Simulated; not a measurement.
# As2Cu2Ba2, PBE with spin-orbit coupling: a self-consistent calculation at fixed positions

Program: an electronic-structure code (development build), plane waves with its own PAW datasets. The cell is a known structure type with other elements put in, then strained and with its atoms displaced. It was generated, and needn't be a real material.

## Input

Lengths are in Å, energies in eV and positions fractional. Keys for the starting density, mixing and convergence are left out.

```yaml
crystal:
  lattice:
    - [4.653142, -0.112383, -0.116515]
    - [-2.423897, 3.844412, 0.08]
    - [-0.224695, 0.048416, 8.800951]
  atoms:
    - { symbol: As, position: [0.33969, 0.66924, 0.251899] }
    - { symbol: As, position: [0.671456, 0.353157, 0.748136] }
    - { symbol: Cu, position: [0.32908, 0.662999, 0.742539], spin: 1, spin_axis: [-0.02552, 0.0055, 0.99966] }
    - { symbol: Cu, position: [0.662697, 0.332322, 0.25112], spin: 1, spin_axis: [-0.02552, 0.0055, 0.99966] }
    - { symbol: Ba, position: [0.999621, 0.000829, 0.005441] }
    - { symbol: Ba, position: [0.983445, 0.98188, 0.500158] }
kpoints:
  mp_grid: { grid: [5, 5, 2], shift: [0.0, 0.0, 0.5] }
magnetization:
  noncollinear: true
  spin_orbit: true
scf:
  occupations: { method: cold, width: 0.018 }
hamiltonian:
  pseudopotentials: { kind: paw_fr }
  xc: pbe
basis:
  ecutwfc: 420
```

## Result

- Free energy: -34876.4819 eV per cell, -5812.7470 eV per atom (its zero depends on the PAW datasets)
- Energy extrapolated to zero smearing: -34876.4819 eV per cell
- Valence electrons: 88
- k-points at the start of the run: 50
- Spin: spinor wavefunctions, with every site's spin moment under 0.01 μB

Electrons near each atom are the smooth valence density's integral over a sphere (radii in Å: As 1.40, Cu 1.40, Ba 1.40). The spheres may overlap, only waves up to 11 Å⁻¹ are summed, and the values aren't ionic charges.

| Atom | Electrons |
|---|---|
| As 1 | 14.10 |
| As 2 | 14.09 |
| Cu 3 | 18.37 |
| Cu 4 | 18.39 |
| Ba 5 | 7.37 |
| Ba 6 | 7.38 |

Long-wave Fourier components of the smooth valence density, as the integral over the cell of the density times exp(-iG·r), in electrons:

| h k l | d, Å | Re | Im |
|---|---|---|---|
| 0 0 1 | 8.792 | -1.34 | -0.29 |
| 0 0 2 | 4.396 | -46.3 | -1.73 |
| 1 -1 0 | 4.049 | -16.2 | -0.57 |
| 1 0 0 | 3.874 | -17.8 | 0.54 |
| 0 1 0 | 3.785 | -19.0 | 1.19 |
| 1 -1 -1 | 3.748 | 7.49 | -0.73 |
| 1 -1 1 | 3.611 | -6.52 | -0.19 |
| 1 0 -1 | 3.595 | -7.06 | -1.15 |
| 1 0 1 | 3.498 | 8.23 | 1.33 |
| 0 1 1 | 3.488 | -7.55 | -2.89 |
| 0 1 -1 | 3.465 | 8.75 | 0.77 |
| 1 -1 -2 | 3.053 | 29.7 | 0.20 |
| 1 0 -2 | 2.961 | 32.1 | 0.03 |
| 0 0 3 | 2.931 | 3.00 | -0.19 |

This state isn't known to be the ground state.
